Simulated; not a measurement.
# Pt4Zr4Ge4, revPBE: a self-consistent calculation at fixed positions

Program: an electronic-structure code (development build), plane waves with its own PAW datasets. The cell is strained, with displaced atoms. It was generated, and needn't be a real material.

## Input

Lengths are in Å, energies in eV and positions fractional. Keys for the starting density, mixing and convergence are left out.

```yaml
crystal:
  lattice:
    - [6.482623, 0.076186, -0.141912]
    - [0.045487, 3.887552, 0.034026]
    - [-0.163369, 0.065607, 7.70749]
  atoms:
    - { symbol: Pt, position: [0.148696, 0.283605, 0.04361] }
    - { symbol: Pt, position: [0.336379, 0.776742, 0.550053] }
    - { symbol: Pt, position: [0.635611, 0.221731, 0.431949] }
    - { symbol: Pt, position: [0.838512, 0.739905, 0.938549] }
    - { symbol: Zr, position: [0.032965, 0.268642, 0.681153] }
    - { symbol: Zr, position: [0.482323, 0.764653, 0.183966] }
    - { symbol: Zr, position: [0.516191, 0.249505, 0.807768] }
    - { symbol: Zr, position: [0.984322, 0.756824, 0.327099] }
    - { symbol: Ge, position: [0.24308, 0.19832, 0.38116] }
    - { symbol: Ge, position: [0.236529, 0.766564, 0.854989] }
    - { symbol: Ge, position: [0.739016, 0.260615, 0.129643] }
    - { symbol: Ge, position: [0.743281, 0.708024, 0.618918] }
kpoints:
  mp_grid: { grid: [3, 5, 3], shift: [0.0, 0.0, 0.0] }
magnetization:
  spin_polarized: false
scf:
  occupations: { method: fermi_dirac }
  lower_state_search: "off"
hamiltonian:
  pseudopotentials: { kind: paw }
  xc: revpbe
basis:
  ecutwfc: 420
```

## Result

- Free energy: -84090.7034 eV per cell, -7007.5586 eV per atom (its zero depends on the PAW datasets)
- Energy extrapolated to zero smearing: -84090.6535 eV per cell
- Valence electrons: 176
- k-points at the start of the run: 23
- Spin: not polarised

Electrons near each atom are the smooth valence density's integral over a sphere (radii in Å: Pt 1.40, Zr 1.40, Ge 1.40). The spheres may overlap, only waves up to 11 Å⁻¹ are summed, and the values aren't ionic charges.

| Atom | Electrons |
|---|---|
| Pt 1 | 17.18 |
| Pt 2 | 17.53 |
| Pt 3 | 17.33 |
| Pt 4 | 17.23 |
| Zr 5 | 10.27 |
| Zr 6 | 10.21 |
| Zr 7 | 10.14 |
| Zr 8 | 10.20 |
| Ge 9 | 14.00 |
| Ge 10 | 13.66 |
| Ge 11 | 13.59 |
| Ge 12 | 13.57 |

Long-wave Fourier components of the smooth valence density, as the integral over the cell of the density times exp(-iG·r), in electrons:

| h k l | d, Å | Re | Im |
|---|---|---|---|
| 0 0 1 | 7.701 | -3.04 | 1.30 |
| 1 0 0 | 6.477 | -0.74 | -2.10 |
| 1 0 -1 | 5.066 | 14.1 | 0.44 |
| 1 0 1 | 4.854 | 20.2 | 6.07 |
| 0 1 0 | 3.886 | 2.15 | 0.44 |
| 0 0 2 | 3.851 | 18.1 | 4.12 |
| 0 1 1 | 3.495 | -27.8 | -5.90 |
| 0 1 -1 | 3.445 | 14.0 | 2.53 |
| 1 0 -2 | 3.375 | -11.5 | -2.67 |
| 1 1 0 | 3.368 | -5.55 | -4.47 |
| 1 -1 0 | 3.298 | -4.57 | -8.23 |
| 1 0 2 | 3.248 | 15.0 | 0.96 |
| 2 0 0 | 3.238 | -30.8 | -8.05 |
| 1 1 -1 | 3.094 | -7.53 | 5.25 |

This state isn't known to be the ground state.
